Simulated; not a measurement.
# Pd3Cr3As3, PBE: a self-consistent calculation at fixed positions

Program: an electronic-structure code (development build), plane waves with its own PAW datasets. The cell is a crystal's, with a point defect. It was generated, and needn't be a real material.

## Input

Lengths are in Å, energies in eV and positions fractional. Keys for the starting density, mixing and convergence are left out.

```yaml
crystal:
  lattice:
    - [6.462074, -0.052187, -0.013946]
    - [-3.276232, 5.540009, 0.013483]
    - [-0.008351, 0.004501, 3.801627]
  atoms:
    - { symbol: Pd, position: [0.235978, 0.986943, 0.008503] }
    - { symbol: Pd, position: [0.75273, 0.740724, 0.995352] }
    - { symbol: Cr, position: [0.975664, 0.241598, 0.006597] }
    - { symbol: Cr, position: [0.577655, 0.9984, 0.488381] }
    - { symbol: Cr, position: [0.420467, 0.439243, 0.487824] }
    - { symbol: Pd, position: [0.000398, 0.549284, 0.534579] }
    - { symbol: As, position: [0.019591, 0.997733, 0.491311] }
    - { symbol: As, position: [0.344048, 0.671956, 0.973528] }
    - { symbol: As, position: [0.66061, 0.331452, 0.00725] }
kpoints:
  mp_grid: { grid: [3, 3, 5], shift: [0.0, 0.5, 0.5] }
magnetization:
  spin_polarized: false
scf:
  occupations: { method: fermi_dirac, width: 0.0448 }
  lower_state_search: "off"
hamiltonian:
  pseudopotentials: { kind: paw }
  xc: pbe
basis:
  ecutwfc: 420
```

## Result

- Free energy: -45618.9855 eV per cell, -5068.7762 eV per atom (its zero depends on the PAW datasets)
- Energy extrapolated to zero smearing: -45618.9319 eV per cell
- Valence electrons: 141
- k-points at the start of the run: 23
- Spin: not polarised

Electrons near each atom are the smooth valence density's integral over a sphere (radii in Å: Pd 1.40, Cr 1.40, As 1.40). The spheres may overlap, only waves up to 11 Å⁻¹ are summed, and the values aren't ionic charges.

| Atom | Electrons |
|---|---|
| Pd 1 | 17.69 |
| Pd 2 | 17.66 |
| Cr 3 | 13.51 |
| Cr 4 | 13.15 |
| Cr 5 | 13.17 |
| Pd 6 | 17.35 |
| As 7 | 14.54 |
| As 8 | 14.45 |
| As 9 | 14.46 |

Long-wave Fourier components of the smooth valence density, as the integral over the cell of the density times exp(-iG·r), in electrons:

| h k l | d, Å | Re | Im |
|---|---|---|---|
| 1 -1 0 | 5.615 | 1.50 | -3.82 |
| 1 0 0 | 5.536 | 6.63 | 0.38 |
| 0 1 0 | 5.513 | 1.78 | 5.31 |
| 0 0 1 | 3.802 | 14.5 | 1.29 |
| 2 -1 0 | 3.231 | 3.10 | -0.07 |
| 1 -2 0 | 3.217 | 10.9 | -11.9 |
| 1 1 0 | 3.173 | 8.91 | -8.00 |
| 1 -1 -1 | 3.155 | 2.33 | -0.84 |
| 1 -1 1 | 3.141 | 0.30 | -7.55 |
| 1 0 -1 | 3.138 | -6.25 | 1.04 |
| 0 1 1 | 3.133 | -1.51 | -1.25 |
| 1 0 1 | 3.130 | -4.64 | 5.38 |
| 0 1 -1 | 3.126 | 5.84 | 7.41 |
| 2 -2 0 | 2.807 | 12.3 | -5.15 |

This state isn't known to be the ground state. Spin polarisation was switched off, and a magnetic state may lie much lower.
